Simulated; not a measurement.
# Ba4BrGe2, r2SCAN: a self-consistent calculation at fixed positions

Program: an electronic-structure code (development build), plane waves with its own PAW datasets. The cell is a known structure type with other elements put in, at an estimated volume. It was generated, and needn't be a real material.

## Input

Lengths are in Å, energies in eV and positions fractional. Keys for the starting density, mixing and convergence are left out.

```yaml
crystal:
  lattice:
    - [0.0, 5.120031, 0.0]
    - [5.120031, 0.0, 0.0]
    - [2.560016, 2.560016, -8.980071]
  atoms:
    - { symbol: Ba, position: [0.32751, 0.32751, 0.34498] }
    - { symbol: Ba, position: [0.67249, 0.67249, 0.65502] }
    - { symbol: Br, position: [0.5, 0.5, 0.0] }
    - { symbol: Ge, position: [0.1368, 0.1368, 0.7264] }
    - { symbol: Ge, position: [0.8632, 0.8632, 0.2736] }
    - { symbol: Ba, position: [0.5, 0.0, 0.0] }
    - { symbol: Ba, position: [0.0, 0.5, 0.0] }
kpoints:
  mp_grid: { grid: [4, 4, 2], shift: [0.0, 0.0, 0.0] }
magnetization:
  spin_polarized: false
scf:
  occupations: { method: fermi_dirac }
  lower_state_search: "off"
hamiltonian:
  pseudopotentials: { kind: paw }
  xc: r2scan
basis:
  ecutwfc: 500
```

## Result

- Free energy: -35257.1047 eV per cell, -5036.7292 eV per atom (its zero depends on the PAW datasets)
- Energy extrapolated to zero smearing: -35257.0308 eV per cell
- Valence electrons: 75
- k-points at the start of the run: 14
- Spin: not polarised

Electrons near each atom are the smooth valence density's integral over a sphere (radii in Å: Ba 1.40, Br 1.40, Ge 1.40). The spheres may overlap, only waves up to 11 Å⁻¹ are summed, and the values aren't ionic charges.

| Atom | Electrons |
|---|---|
| Ba 1 | 7.35 |
| Ba 2 | 7.35 |
| Br 3 | 6.88 |
| Ge 4 | 12.76 |
| Ge 5 | 12.76 |
| Ba 6 | 7.66 |
| Ba 7 | 7.66 |

Long-wave Fourier components of the smooth valence density, as its integral over the cell times exp(-iG·r), in electrons:

| h k l | d, Å | Re | Im |
|---|---|---|---|
| 0 0 1 | 8.980 | 10.0 | 0.00 |
| 0 1 0 | 4.924 | 4.98 | 0.00 |
| 0 1 1 | 4.924 | 4.98 | 0.00 |
| 1 0 0 | 4.924 | 4.98 | 0.00 |
| 1 0 1 | 4.924 | 4.98 | 0.00 |
| 0 0 2 | 4.490 | -10.4 | 0.00 |
| 0 1 -1 | 3.891 | -13.1 | 0.00 |
| 1 0 -1 | 3.891 | -13.1 | 0.00 |
| 0 1 2 | 3.891 | -13.1 | 0.00 |
| 1 0 2 | 3.891 | -13.1 | 0.00 |
| 1 -1 0 | 3.620 | 25.2 | 0.00 |
| 1 1 1 | 3.620 | 25.2 | 0.00 |
| 1 1 0 | 3.358 | -12.5 | 0.00 |
| 1 -1 1 | 3.358 | -12.5 | 0.00 |

This state isn't known to be the ground state.
